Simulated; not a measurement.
# Cr2Cl4, PBE: a self-consistent calculation at fixed positions

Program: an electronic-structure code (development build), plane waves with its own PAW datasets. The cell is a known structure type with other elements put in, at an estimated volume. It was generated, and needn't be a real material.

## Input

Lengths are in Å, energies in eV and positions fractional. Keys for the starting density, mixing and convergence are left out.

```yaml
crystal:
  lattice:
    - [6.01282493, 0.0, 0.0]
    - [0.0, 6.01282493, 0.0]
    - [0.0, 0.0, 3.95254055]
  atoms:
    - { symbol: Cr, position: [0.0, 0.0, 0.0], spin: 4.0 }
    - { symbol: Cr, position: [0.5, 0.5, 0.5], spin: 4.0 }
    - { symbol: Cl, position: [0.304, 0.304, 0.0] }
    - { symbol: Cl, position: [0.696, 0.696, 0.0] }
    - { symbol: Cl, position: [0.804, 0.196, 0.5] }
    - { symbol: Cl, position: [0.196, 0.804, 0.5] }
kpoints:
  mp_grid: { grid: [3, 3, 5], shift: [0.5, 0.5, 0.0] }
magnetization:
  spin_polarized: true
scf:
  occupations: { method: fermi_dirac }
hamiltonian:
  pseudopotentials: { kind: paw }
  xc: pbe
basis:
  ecutwfc: 420
```

## Result

- Free energy: -11078.7784 eV per cell, -1846.4631 eV per atom (its zero depends on the PAW datasets)
- Energy extrapolated to zero smearing: -11078.7285 eV per cell
- Valence electrons: 56
- k-points at the start of the run: 9
- Spin: collinear
- Total spin moment of the cell: about 8.0 μB

Electrons near each atom are the smooth valence density's integral over a sphere (radii in Å: Cr 1.40, Cl 1.28). The spheres may overlap, only waves up to 11 Å⁻¹ are summed, and the values aren't ionic charges. The spin moments are the program's own, from other spheres that don't overlap.

| Atom | Electrons | Spin moment, μB |
|---|---|---|
| Cr 1 | 12.80 | 3.59 |
| Cr 2 | 12.80 | 3.59 |
| Cl 3 | 6.22 | -0.02 |
| Cl 4 | 6.22 | -0.02 |
| Cl 5 | 6.22 | -0.02 |
| Cl 6 | 6.22 | -0.02 |

Long-wave Fourier components of the smooth valence density, as the integral over the cell of the density times exp(-iG·r), in electrons:

| h k l | d, Å | Re | Im |
|---|---|---|---|
| 1 1 0 | 4.252 | 24.2 | 0.00 |
| 1 -1 0 | 4.252 | 24.2 | 0.00 |
| 0 1 1 | 3.303 | 14.4 | 0.00 |
| 0 1 -1 | 3.303 | 14.4 | 0.00 |
| 1 0 1 | 3.303 | 14.4 | 0.00 |
| 1 0 -1 | 3.303 | 14.4 | 0.00 |
| 0 2 0 | 3.006 | 7.88 | 0.00 |
| 2 0 0 | 3.006 | 7.88 | 0.00 |
| 1 1 1 | 2.895 | -11.8 | 0.00 |
| 1 1 -1 | 2.895 | -11.8 | 0.00 |
| 1 -1 1 | 2.895 | 11.8 | 0.00 |
| 1 -1 -1 | 2.895 | 11.8 | 0.00 |
| 1 2 0 | 2.689 | 6.98 | 0.00 |
| 1 -2 0 | 2.689 | -6.98 | 0.00 |

This state isn't known to be the ground state.
